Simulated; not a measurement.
# Pr2Cs2Cd2Se6, r2SCAN +U: a self-consistent calculation at fixed positions

Program: an electronic-structure code (development build), plane waves with its own PAW datasets. The cell is strained, with displaced atoms. It was generated, and needn't be a real material.

## Input

Lengths are in Å, energies in eV and positions fractional. Keys for the starting density, mixing and convergence are left out.

```yaml
crystal:
  lattice:
    - [4.418502, -0.057448, 0.050378]
    - [2.313098, -7.807568, 0.235811]
    - [-0.131255, 0.303568, -11.481147]
  atoms:
    - { symbol: Pr, position: [0.993296, 0.00239, 0.004022] }
    - { symbol: Pr, position: [0.993602, 0.03354, 0.469244] }
    - { symbol: Cs, position: [0.755373, 0.513833, 0.742631] }
    - { symbol: Cs, position: [0.264769, 0.474304, 0.237409] }
    - { symbol: Cd, position: [0.483916, 0.030369, 0.748306] }
    - { symbol: Cd, position: [0.537373, 0.946212, 0.244257] }
    - { symbol: Se, position: [0.069937, 0.865015, 0.75455] }
    - { symbol: Se, position: [0.881477, 0.130079, 0.253762] }
    - { symbol: Se, position: [0.415332, 0.242279, 0.950285] }
    - { symbol: Se, position: [0.556401, 0.750913, 0.454768] }
    - { symbol: Se, position: [0.609009, 0.738724, 0.048058] }
    - { symbol: Se, position: [0.416038, 0.261105, 0.579248] }
kpoints:
  mp_grid: { grid: [4, 3, 2], shift: [0.5, 0.5, 0.0] }
magnetization:
  spin_polarized: false
scf:
  occupations: { method: fermi_dirac }
hamiltonian:
  pseudopotentials: { kind: paw }
  xc: r2scan
  hubbard:
    projectors: all-electron-ortho-atomic
    sites: [{ species: Pr, l: f, u_eff: 6.36 }]
basis:
  ecutwfc: 500
```

## Result

- Free energy: -74686.6552 eV per cell, -6223.8879 eV per atom (its zero depends on the PAW datasets)
- Energy extrapolated to zero smearing: -74686.6551 eV per cell
- Valence electrons: 180
- k-points at the start of the run: 12
- Spin: not polarised

Electrons near each atom are the smooth valence density's integral over a sphere (radii in Å: Pr 1.40, Cs 1.40, Cd 1.40, Se 1.40). The spheres may overlap, only waves up to 11 Å⁻¹ are summed, and the values aren't ionic charges.

| Atom | Electrons |
|---|---|
| Pr 1 | 10.28 |
| Pr 2 | 10.33 |
| Cs 3 | 6.69 |
| Cs 4 | 6.70 |
| Cd 5 | 18.78 |
| Cd 6 | 18.78 |
| Se 7 | 15.15 |
| Se 8 | 15.31 |
| Se 9 | 15.07 |
| Se 10 | 14.97 |
| Se 11 | 15.02 |
| Se 12 | 15.07 |

Eigenvalues of the Hubbard occupation matrices (for one spin):

- Pr 1 4f: 0.00 0.01 0.01 0.01 0.02 0.03 0.99
- Pr 2 4f: 0.01 0.01 0.01 0.01 0.02 0.02 0.99

Long-wave Fourier components of the smooth valence density, as its integral over the cell times exp(-iG·r), in electrons:

| h k l | d, Å | Re | Im |
|---|---|---|---|
| 0 0 1 | 11.467 | 2.12 | 0.74 |
| 0 1 0 | 7.769 | 61.9 | 0.00 |
| 0 1 -1 | 6.596 | -4.54 | 3.34 |
| 0 1 1 | 6.279 | 6.85 | -0.41 |
| 0 0 2 | 5.733 | -14.0 | -2.59 |
| 0 1 -2 | 4.735 | -21.2 | -5.33 |
| 0 1 2 | 4.500 | -26.0 | 5.38 |
| 1 1 0 | 4.277 | -17.1 | 2.76 |
| 1 0 0 | 4.220 | -39.5 | 5.62 |
| 1 1 -1 | 4.055 | 10.7 | 8.18 |
| 1 0 -1 | 3.969 | -17.7 | 3.75 |
| 1 1 1 | 3.961 | -19.8 | -0.56 |
| 1 0 1 | 3.952 | 19.9 | 0.64 |
| 0 2 0 | 3.884 | -3.24 | 0.11 |

This state isn't known to be the ground state.
